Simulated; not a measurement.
# Hg4Tb4, r2SCAN: a self-consistent calculation at fixed positions

Program: an electronic-structure code (development build), plane waves with its own PAW datasets. The cell is strained, with displaced atoms. It was generated, and needn't be a real material.

## Input

Lengths are in Å, energies in eV and positions fractional. Keys for the starting density, mixing and convergence are left out.

```yaml
crystal:
  lattice:
    - [3.746196, 3.602021, -3.682107]
    - [-3.707232, 3.674379, 3.793429]
    - [3.717845, 0.075143, 3.728898]
  atoms:
    - { symbol: Hg, position: [0.997322, 0.010627, 0.996213] }
    - { symbol: Hg, position: [0.509464, 0.497157, 0.002961] }
    - { symbol: Hg, position: [0.73968, 0.244765, 0.520401] }
    - { symbol: Hg, position: [0.25802, 0.761034, 0.503159] }
    - { symbol: Tb, position: [0.251696, 0.243466, 0.502521], spin: 6.0 }
    - { symbol: Tb, position: [0.749473, 0.754828, 0.501638], spin: 6.0 }
    - { symbol: Tb, position: [0.501642, 0.006026, 0.99783], spin: 6.0 }
    - { symbol: Tb, position: [0.998795, 0.496895, 0.004935], spin: 6.0 }
kpoints:
  mp_grid: { grid: [3, 3, 4], shift: [0.0, 0.0, 0.0] }
magnetization:
  spin_polarized: true
scf:
  occupations: { method: cold, width: 0.0124 }
hamiltonian:
  pseudopotentials: { kind: paw }
  xc: r2scan
basis:
  ecutwfc: 500
```

## Result

- Free energy: -95143.3461 eV per cell, -11892.9183 eV per atom (its zero depends on the PAW datasets)
- Energy extrapolated to zero smearing: -95143.3461 eV per cell
- Valence electrons: 156
- k-points at the start of the run: 19
- Spin: collinear
- Total spin moment of the cell: about 25.0 μB

Electrons near each atom are the smooth valence density's integral over a sphere (radii in Å: Hg 1.40, Tb 1.40). The spheres may overlap, only waves up to 11 Å⁻¹ are summed, and the values aren't ionic charges. The spin moments are the program's own, from other spheres that don't overlap.

| Atom | Electrons | Spin moment, μB |
|---|---|---|
| Hg 1 | 18.74 | 0.01 |
| Hg 2 | 18.73 | 0.01 |
| Hg 3 | 18.75 | 0.01 |
| Hg 4 | 18.73 | 0.02 |
| Tb 5 | 16.68 | 6.04 |
| Tb 6 | 16.67 | 6.04 |
| Tb 7 | 16.69 | 6.03 |
| Tb 8 | 16.66 | 6.04 |

Long-wave Fourier components of the smooth valence density, as its integral over the cell times exp(-iG·r), in electrons:

| h k l | d, Å | Re | Im |
|---|---|---|---|
| 0 1 0 | 6.028 | 2.93 | -2.46 |
| 1 0 0 | 5.951 | -2.23 | 1.62 |
| 1 -1 0 | 5.278 | -0.12 | -1.29 |
| 0 0 1 | 5.264 | 0.13 | 2.74 |
| 0 1 1 | 4.016 | -0.84 | -0.83 |
| 1 0 1 | 3.987 | 0.39 | 1.43 |
| 0 1 -1 | 3.916 | -4.26 | -3.51 |
| 1 0 -1 | 3.900 | 3.45 | 1.65 |
| 1 -1 -1 | 3.732 | 5.17 | 2.39 |
| 1 -1 1 | 3.722 | 5.24 | -0.65 |
| 1 1 0 | 3.637 | 5.24 | -1.41 |
| 1 -2 0 | 3.185 | 0.64 | 1.97 |
| 2 -1 0 | 3.150 | 0.54 | 3.41 |
| 1 1 1 | 3.033 | 0.10 | 1.21 |

This state isn't known to be the ground state. An open f shell has many self-consistent states, and a run often ends in a higher one.
